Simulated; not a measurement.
# NiPNa2O2, r2SCAN with spin-orbit coupling: a self-consistent calculation at fixed positions

Program: an electronic-structure code (development build), plane waves with its own PAW datasets. The cell is a known structure type with other elements put in, then strained and with its atoms displaced. It was generated, and needn't be a real material.

## Input

Lengths are in Å, energies in eV and positions fractional. Keys for the starting density, mixing and convergence are left out.

```yaml
crystal:
  lattice:
    - [-0.012205, 4.116995, 0.005574]
    - [4.103168, -0.012205, -0.001241]
    - [2.047043, 2.04538, -5.155966]
  atoms:
    - { symbol: Ni, position: [0.030136, 0.999287, 0.002177], spin: 2, spin_axis: [0.34622, 0.34594, -0.87204] }
    - { symbol: P, position: [0.590937, 0.583513, 0.794106] }
    - { symbol: Na, position: [0.261101, 0.768514, 0.476565] }
    - { symbol: Na, position: [0.780523, 0.221622, 0.554573] }
    - { symbol: O, position: [0.812361, 0.875054, 0.317235] }
    - { symbol: O, position: [0.123136, 0.193087, 0.667897] }
kpoints:
  mp_grid: { grid: [5, 5, 4], shift: [0.0, 0.5, 0.0] }
magnetization:
  noncollinear: true
  spin_orbit: true
scf:
  occupations: { method: fermi_dirac }
hamiltonian:
  pseudopotentials: { kind: paw_fr }
  xc: r2scan
basis:
  ecutwfc: 500
```

## Result

- Free energy: -10712.4202 eV per cell, -1785.4034 eV per atom (its zero depends on the PAW datasets)
- Energy extrapolated to zero smearing: -10712.3718 eV per cell
- Valence electrons: 53
- k-points at the start of the run: 100
- Spin: spinor wavefunctions
- Total spin moment of the cell: about (1.4, 1.4, -3.5) μB

Electrons near each atom are the smooth valence density's integral over a sphere (radii in Å: Ni 1.38, P 1.39, Na 1.40, O 0.95). The spheres may overlap, only waves up to 11 Å⁻¹ are summed, and the values aren't ionic charges. The spin moments are the program's own, under a smooth weight round each atom that overlaps its neighbours', so an atom can show some of a neighbour's spin and they needn't add up to the total.

| Atom | Electrons | Spin moment (x, y, z), μB |
|---|---|---|
| Ni 1 | 18.49 | 0.50, 0.50, -1.26 |
| P 2 | 4.12 | 0.33, 0.33, -0.84 |
| Na 3 | 8.70 | 0.03, 0.03, -0.07 |
| Na 4 | 9.41 | 0.06, 0.06, -0.14 |
| O 5 | 5.74 | 0.20, 0.20, -0.50 |
| O 6 | 5.73 | 0.23, 0.23, -0.58 |

Long-wave Fourier components of the smooth valence density, as its integral over the cell times exp(-iG·r), in electrons:

| h k l | d, Å | Re | Im |
|---|---|---|---|
| 0 0 1 | 5.158 | -3.19 | 4.51 |
| 1 0 0 | 3.827 | 18.8 | -0.36 |
| 1 0 1 | 3.820 | 13.1 | -2.50 |
| 0 1 1 | 3.813 | 19.4 | -2.89 |
| 0 1 0 | 3.812 | 20.0 | 0.26 |
| 1 -1 0 | 2.915 | 9.89 | 3.02 |
| 1 1 1 | 2.898 | 10.6 | 0.55 |
| 1 0 -1 | 2.643 | 7.01 | -2.37 |
| 0 1 2 | 2.636 | 0.85 | 0.33 |
| 1 0 2 | 2.636 | 11.2 | -8.43 |
| 0 1 -1 | 2.635 | 0.24 | 2.95 |
| 0 0 2 | 2.579 | 17.5 | -2.34 |
| 1 -1 -1 | 2.540 | 21.5 | -5.29 |
| 1 -1 1 | 2.535 | 19.7 | -6.02 |

This state isn't known to be the ground state.
